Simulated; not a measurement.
# F12Fe2Sn2, PBE: a self-consistent calculation at fixed positions

Program: an electronic-structure code (development build), plane waves with its own PAW datasets. The cell is a slab in vacuum. It was generated, and needn't be a real material.

## Input

Lengths are in Å, energies in eV and positions fractional. Keys for the starting density, mixing and convergence are left out.

```yaml
crystal:
  lattice:
    - [5.220781, 0.0, 0.0]
    - [2.610559, 4.894195, 0.0]
    - [0.0, 0.0, 24.53760244]
  atoms:
    - { symbol: F, position: [0.948683, 0.225228, 0.34640711] }
    - { symbol: F, position: [0.583705, 0.91869, 0.51886437] }
    - { symbol: F, position: [0.90704, 0.059256, 0.44612685] }
    - { symbol: F, position: [0.579834, 0.745698, 0.62257744] }
    - { symbol: F, position: [0.418564, 0.11787, 0.41386178] }
    - { symbol: F, position: [0.005922, 0.836056, 0.59056196] }
    - { symbol: F, position: [0.929908, 0.697663, 0.37150726] }
    - { symbol: F, position: [0.562445, 0.367417, 0.54896468] }
    - { symbol: F, position: [0.566638, 0.553076, 0.44499523] }
    - { symbol: F, position: [0.199497, 0.295099, 0.61901875] }
    - { symbol: F, position: [0.081222, 0.478799, 0.4736617] }
    - { symbol: F, position: [0.764085, 0.236311, 0.65359289] }
    - { symbol: Fe, position: [0.405534, 0.459457, 0.35925558] }
    - { symbol: Fe, position: [0.048293, 0.172097, 0.53518749] }
    - { symbol: Sn, position: [0.779392, 0.79972, 0.44737561] }
    - { symbol: Sn, position: [0.414045, 0.491513, 0.6196877] }
  symmetry: { detect: false, time_reversal: true }
kpoints:
  mp_grid: { grid: [4, 4, 1], shift: [0.0, 0.0, 0.0] }
magnetization:
  spin_polarized: true
scf:
  occupations: { method: fermi_dirac }
  lower_state_search: "off"
hamiltonian:
  pseudopotentials: { kind: paw }
  xc: pbe
efield:
  axis: 3
  dipole_correction: true
basis:
  ecutwfc: 420
```

## Result

- Free energy: -30704.3323 eV per cell, -1919.0208 eV per atom (its zero depends on the PAW datasets)
- Energy extrapolated to zero smearing: -30704.2496 eV per cell
- Valence electrons: 144
- k-points at the start of the run: 10
- Spin: collinear
- Total spin moment of the cell: about 8.0 μB

Electrons near each atom are the smooth valence density's integral over a sphere (radii in Å: F 0.96, Fe 1.40, Sn 1.40). The spheres may overlap, only waves up to 11 Å⁻¹ are summed, and the values aren't ionic charges. The spin moments are the program's own, from other spheres that don't overlap.

| Atom | Electrons | Spin moment, μB |
|---|---|---|
| F 1 | 6.55 | 0.12 |
| F 2 | 6.70 | 0.02 |
| F 3 | 6.75 | 0.02 |
| F 4 | 6.66 | 0.00 |
| F 5 | 6.68 | 0.04 |
| F 6 | 6.62 | 0.03 |
| F 7 | 6.70 | 0.03 |
| F 8 | 6.75 | 0.03 |
| F 9 | 6.65 | 0.04 |
| F 10 | 6.71 | 0.01 |
| F 11 | 6.76 | 0.02 |
| F 12 | 6.71 | 0.00 |
| Fe 13 | 14.45 | 3.48 |
| Fe 14 | 14.46 | 3.52 |
| Sn 15 | 13.11 | 0.00 |
| Sn 16 | 12.90 | 0.00 |

Long-wave Fourier components of the smooth valence density, as its integral over the cell times exp(-iG·r), in electrons:

| h k l | d, Å | Re | Im |
|---|---|---|---|
| 0 0 1 | 24.538 | -117 | -2.01 |
| 0 0 2 | 12.269 | 53.7 | 1.81 |
| 0 0 3 | 8.179 | 7.49 | 0.02 |
| 0 0 4 | 6.134 | -34.8 | -0.41 |
| 0 0 5 | 4.907 | 24.3 | -3.00 |
| 0 1 0 | 4.894 | -13.4 | -13.8 |
| 0 1 1 | 4.800 | 9.95 | 11.8 |
| 0 1 -1 | 4.800 | 3.34 | 6.38 |
| 1 1 0 | 4.607 | 7.89 | 9.29 |
| 1 0 0 | 4.606 | -1.97 | 7.27 |
| 0 1 2 | 4.546 | 1.95 | -2.06 |
| 0 1 -2 | 4.546 | 15.4 | 2.83 |
| 1 1 1 | 4.527 | 4.96 | -0.37 |
| 1 1 -1 | 4.527 | -9.49 | -11.5 |

This state isn't known to be the ground state.
